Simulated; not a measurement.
# Mo2Ru6, a composed functional: a self-consistent calculation at fixed positions

Program: an electronic-structure code (development build), plane waves with its own PAW datasets. The cell is a known structure type with other elements put in, then strained and with its atoms displaced. It was generated, and needn't be a real material.

## Input

Lengths are in Å, energies in eV and positions fractional. Keys for the starting density, mixing and convergence are left out.

```yaml
crystal:
  lattice:
    - [5.421216, 0.120806, 0.098027]
    - [-2.605986, 4.60451, 0.005055]
    - [0.078668, 0.050103, 4.331163]
  atoms:
    - { symbol: Mo, position: [0.339254, 0.684739, 0.248451] }
    - { symbol: Mo, position: [0.671534, 0.335816, 0.744006] }
    - { symbol: Ru, position: [0.842417, 0.673343, 0.25058] }
    - { symbol: Ru, position: [0.181066, 0.841856, 0.741684] }
    - { symbol: Ru, position: [0.316975, 0.145232, 0.250321] }
    - { symbol: Ru, position: [0.154297, 0.311166, 0.745816] }
    - { symbol: Ru, position: [0.828877, 0.163091, 0.242127] }
    - { symbol: Ru, position: [0.674848, 0.842649, 0.775494] }
kpoints:
  mp_grid: { grid: [4, 4, 4], shift: [0.5, 0.0, 0.5] }
magnetization:
  spin_polarized: false
scf:
  occupations: { method: fermi_dirac }
  lower_state_search: "off"
hamiltonian:
  pseudopotentials: { kind: paw }
  xc: { exchange: r2scan, correlation: pbe }
basis:
  ecutwfc: 500
```

## Result

- Free energy: -45274.3522 eV per cell, -5659.2940 eV per atom (its zero depends on the PAW datasets)
- Energy extrapolated to zero smearing: -45274.2272 eV per cell
- Valence electrons: 124
- k-points at the start of the run: 32
- Spin: not polarised

Electrons near each atom are the smooth valence density's integral over a sphere (radii in Å: Mo 1.40, Ru 1.40). The spheres may overlap, only waves up to 11 Å⁻¹ are summed, and the values aren't ionic charges.

| Atom | Electrons |
|---|---|
| Mo 1 | 13.00 |
| Mo 2 | 12.94 |
| Ru 3 | 15.54 |
| Ru 4 | 15.62 |
| Ru 5 | 15.60 |
| Ru 6 | 15.52 |
| Ru 7 | 15.58 |
| Ru 8 | 15.59 |

Long-wave Fourier components of the smooth valence density, as its integral over the cell times exp(-iG·r), in electrons:

| h k l | d, Å | Re | Im |
|---|---|---|---|
| 1 0 0 | 4.774 | 3.92 | -0.13 |
| 0 1 0 | 4.661 | 8.02 | 0.46 |
| 1 -1 0 | 4.595 | 0.84 | -0.81 |
| 0 0 1 | 4.328 | 1.27 | -0.17 |
| 1 0 1 | 3.277 | 1.93 | 1.98 |
| 0 1 1 | 3.207 | 0.45 | 0.57 |
| 1 -1 1 | 3.181 | -3.21 | 3.46 |
| 1 0 -1 | 3.141 | -3.50 | 2.55 |
| 0 1 -1 | 3.137 | 1.78 | 1.52 |
| 1 -1 -1 | 3.121 | 4.70 | 1.45 |
| 1 1 0 | 2.748 | -3.44 | -4.38 |
| 2 -1 0 | 2.707 | -3.67 | 0.06 |
| 1 -2 0 | 2.645 | -3.81 | 1.89 |
| 2 0 0 | 2.387 | -29.8 | 0.35 |

This state isn't known to be the ground state.
